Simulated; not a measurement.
# Pb4Fe3O8Br, r2SCAN: a self-consistent calculation at fixed positions

Program: an electronic-structure code (development build), plane waves with its own PAW datasets. The cell is a known structure type with other elements put in, then strained and with its atoms displaced. It was generated, and needn't be a real material.

## Input

Lengths are in Å, energies in eV and positions fractional. Keys for the starting density, mixing and convergence are left out.

```yaml
crystal:
  lattice:
    - [3.953276, -0.018668, 0.022114]
    - [-0.018668, 3.767166, 0.005377]
    - [0.086369, 0.020999, 15.162305]
  atoms:
    - { symbol: Pb, position: [0.003905, 0.996069, 0.999948] }
    - { symbol: Pb, position: [0.025627, 0.989214, 0.244149] }
    - { symbol: Pb, position: [0.982916, 0.007946, 0.502536] }
    - { symbol: Pb, position: [0.006529, 0.997851, 0.742612] }
    - { symbol: Fe, position: [0.502018, 0.505896, 0.362714] }
    - { symbol: Fe, position: [0.499532, 0.484578, 0.622948] }
    - { symbol: Fe, position: [0.487282, 0.494559, 0.871917] }
    - { symbol: O, position: [0.530695, 0.988325, 0.341503] }
    - { symbol: O, position: [0.991075, 0.494286, 0.338505] }
    - { symbol: O, position: [0.481956, 0.481965, 0.470121] }
    - { symbol: O, position: [0.48329, 0.02032, 0.608062] }
    - { symbol: O, position: [0.015796, 0.506052, 0.605906] }
    - { symbol: O, position: [0.512993, 0.480193, 0.746094] }
    - { symbol: O, position: [0.504768, 0.986386, 0.917485] }
    - { symbol: O, position: [0.989816, 0.504839, 0.920309] }
    - { symbol: Br, position: [0.522235, 0.499385, 0.126724] }
kpoints:
  mp_grid: { grid: [5, 5, 2], shift: [0.5, 0.0, 0.5] }
magnetization:
  spin_polarized: false
scf:
  occupations: { method: fermi_dirac }
  lower_state_search: "off"
hamiltonian:
  pseudopotentials: { kind: paw }
  xc: r2scan
basis:
  ecutwfc: 500
```

## Result

- Free energy: -68477.0181 eV per cell, -4279.8136 eV per atom (its zero depends on the PAW datasets)
- Energy extrapolated to zero smearing: -68476.7865 eV per cell
- Valence electrons: 159
- k-points at the start of the run: 25
- Spin: not polarised

Electrons near each atom are the smooth valence density's integral over a sphere (radii in Å: Pb 1.40, Fe 1.40, O 0.95, Br 1.40). The spheres may overlap, only waves up to 11 Å⁻¹ are summed, and the values aren't ionic charges.

| Atom | Electrons |
|---|---|
| Pb 1 | 12.05 |
| Pb 2 | 11.94 |
| Pb 3 | 11.83 |
| Pb 4 | 11.75 |
| Fe 5 | 17.10 |
| Fe 6 | 16.68 |
| Fe 7 | 15.90 |
| O 8 | 5.71 |
| O 9 | 5.68 |
| O 10 | 5.74 |
| O 11 | 5.74 |
| O 12 | 5.69 |
| O 13 | 5.68 |
| O 14 | 5.68 |
| O 15 | 5.68 |
| Br 16 | 6.15 |

Long-wave Fourier components of the smooth valence density, as its integral over the cell times exp(-iG·r), in electrons:

| h k l | d, Å | Re | Im |
|---|---|---|---|
| 0 0 1 | 15.162 | -17.3 | 13.7 |
| 0 0 2 | 7.581 | 0.88 | 17.0 |
| 0 0 3 | 5.054 | 19.1 | 20.1 |
| 1 0 0 | 3.953 | -15.3 | -0.89 |
| 1 0 1 | 3.836 | 11.9 | -10.3 |
| 1 0 -1 | 3.815 | 9.68 | 9.19 |
| 0 0 4 | 3.790 | -16.8 | -2.07 |
| 0 1 0 | 3.767 | -15.5 | -1.56 |
| 0 1 1 | 3.658 | 13.1 | -7.05 |
| 0 1 -1 | 3.653 | 7.87 | 11.5 |
| 1 0 2 | 3.521 | 1.72 | -10.7 |
| 1 0 -2 | 3.489 | 3.83 | 12.7 |
| 0 1 2 | 3.377 | 0.38 | -12.2 |
| 0 1 -2 | 3.370 | 4.51 | 10.7 |

This state isn't known to be the ground state.
